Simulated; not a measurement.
# Pd2Bi2, PBEsol: a self-consistent calculation at fixed positions

Program: an electronic-structure code (development build), plane waves with its own PAW datasets. The cell is a known structure type with other elements put in, then strained and with its atoms displaced. It was generated, and needn't be a real material.

## Input

Lengths are in Å, energies in eV and positions fractional. Keys for the starting density, mixing and convergence are left out.

```yaml
crystal:
  lattice:
    - [4.280872, 0.048536, -0.045799]
    - [-2.098403, 3.654283, 0.001517]
    - [-0.05827, -0.031413, 5.407733]
  atoms:
    - { symbol: Pd, position: [0.990186, 0.980711, 0.992969] }
    - { symbol: Pd, position: [0.977328, 0.994448, 0.494047] }
    - { symbol: Bi, position: [0.342046, 0.669036, 0.237914] }
    - { symbol: Bi, position: [0.674464, 0.333953, 0.758016] }
kpoints:
  mp_grid: { grid: [5, 5, 4], shift: [0.5, 0.0, 0.5] }
magnetization:
  spin_polarized: false
scf:
  occupations: { method: gaussian, width: 0.0129 }
  lower_state_search: "off"
hamiltonian:
  pseudopotentials: { kind: paw }
  xc: pbesol
basis:
  ecutwfc: 420
```

## Result

- Free energy: -38298.4347 eV per cell, -9574.6087 eV per atom (its zero depends on the PAW datasets)
- Energy extrapolated to zero smearing: -38298.4347 eV per cell
- Valence electrons: 66
- k-points at the start of the run: 50
- Spin: not polarised

Electrons near each atom are the smooth valence density's integral over a sphere (radii in Å: Pd 1.40, Bi 1.40). The spheres may overlap, only waves up to 11 Å⁻¹ are summed, and the values aren't ionic charges.

| Atom | Electrons |
|---|---|
| Pd 1 | 17.51 |
| Pd 2 | 17.43 |
| Bi 3 | 12.90 |
| Bi 4 | 12.91 |

Long-wave Fourier components of the smooth valence density, as its integral over the cell times exp(-iG·r), in electrons:

| h k l | d, Å | Re | Im |
|---|---|---|---|
| 0 0 1 | 5.407 | 1.50 | 0.12 |
| 1 0 0 | 3.736 | 17.1 | 3.26 |
| 0 1 0 | 3.678 | 17.2 | 2.18 |
| 1 -1 0 | 3.663 | 17.0 | 1.05 |
| 1 0 -1 | 3.109 | 13.6 | -1.92 |
| 0 1 -1 | 3.057 | -14.4 | 1.26 |
| 1 -1 -1 | 3.050 | -14.3 | -1.28 |
| 1 0 1 | 3.039 | -14.1 | -0.32 |
| 0 1 1 | 3.025 | 13.1 | 1.14 |
| 1 -1 1 | 3.015 | 13.2 | -2.27 |
| 0 0 2 | 2.703 | 7.38 | 1.39 |
| 1 0 -2 | 2.216 | 23.4 | -0.12 |
| 0 1 -2 | 2.190 | 20.7 | -0.18 |
| 1 -1 -2 | 2.188 | 20.7 | -1.24 |

This state isn't known to be the ground state.
